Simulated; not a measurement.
# Rb4In2As4, PBE: a self-consistent calculation at fixed positions

Program: an electronic-structure code (development build), plane waves with its own PAW datasets. The cell is a known structure type with other elements put in, then strained and with its atoms displaced. It was generated, and needn't be a real material.

## Input

Lengths are in Å, energies in eV and positions fractional. Keys for the starting density, mixing and convergence are left out.

```yaml
crystal:
  lattice:
    - [-0.107197, 0.007184, 7.148327]
    - [6.983481, -3.861474, 3.461506]
    - [6.979255, 3.650741, -3.679109]
  atoms:
    - { symbol: Rb, position: [0.341252, 0.029221, 0.702817] }
    - { symbol: Rb, position: [0.653651, 0.970746, 0.299915] }
    - { symbol: Rb, position: [0.170274, 0.69924, 0.994582] }
    - { symbol: Rb, position: [0.807535, 0.323852, 0.961103] }
    - { symbol: In, position: [0.22849, 0.482298, 0.488515] }
    - { symbol: In, position: [0.765959, 0.509183, 0.530098] }
    - { symbol: As, position: [0.315658, 0.802098, 0.381084] }
    - { symbol: As, position: [0.700092, 0.206351, 0.583804] }
    - { symbol: As, position: [0.198722, 0.40555, 0.816357] }
    - { symbol: As, position: [0.832464, 0.583333, 0.230074] }
kpoints:
  mp_grid: { grid: [4, 3, 3], shift: [0.5, 0.0, 0.0] }
magnetization:
  spin_polarized: false
scf:
  occupations: { method: fermi_dirac }
  lower_state_search: "off"
hamiltonian:
  pseudopotentials: { kind: paw }
  xc: pbe
basis:
  ecutwfc: 420
```

## Result

- Free energy: -43691.8291 eV per cell, -4369.1829 eV per atom (its zero depends on the PAW datasets)
- Energy extrapolated to zero smearing: -43691.6711 eV per cell
- Valence electrons: 122
- k-points at the start of the run: 18
- Spin: not polarised

Electrons near each atom are the smooth valence density's integral over a sphere (radii in Å: Rb 1.40, In 1.40, As 1.40). The spheres may overlap, only waves up to 11 Å⁻¹ are summed, and the values aren't ionic charges.

| Atom | Electrons |
|---|---|
| Rb 1 | 7.46 |
| Rb 2 | 7.46 |
| Rb 3 | 7.46 |
| Rb 4 | 7.46 |
| In 5 | 11.59 |
| In 6 | 11.56 |
| As 7 | 13.90 |
| As 8 | 13.87 |
| As 9 | 14.00 |
| As 10 | 14.15 |

Long-wave Fourier components of the smooth valence density, as its integral over the cell times exp(-iG·r), in electrons:

| h k l | d, Å | Re | Im |
|---|---|---|---|
| 0 1 1 | 6.977 | 33.5 | -1.12 |
| 0 1 0 | 6.702 | -29.1 | -1.26 |
| 0 0 1 | 6.537 | -27.1 | -0.15 |
| 1 0 -1 | 6.441 | 0.29 | -5.44 |
| 1 1 0 | 6.283 | -5.92 | -0.57 |
| 1 0 0 | 5.183 | 1.96 | -0.28 |
| 1 1 -1 | 5.176 | 4.49 | 0.83 |
| 1 -1 -1 | 4.248 | 20.4 | -2.53 |
| 1 0 -2 | 4.160 | -27.9 | 1.13 |
| 1 2 0 | 4.154 | 29.1 | -1.66 |
| 1 1 1 | 4.078 | -17.0 | 4.15 |
| 0 2 1 | 4.009 | -19.6 | 2.84 |
| 1 -1 -2 | 3.954 | 6.76 | 5.00 |
| 0 1 2 | 3.903 | -25.1 | -8.31 |

This state isn't known to be the ground state.
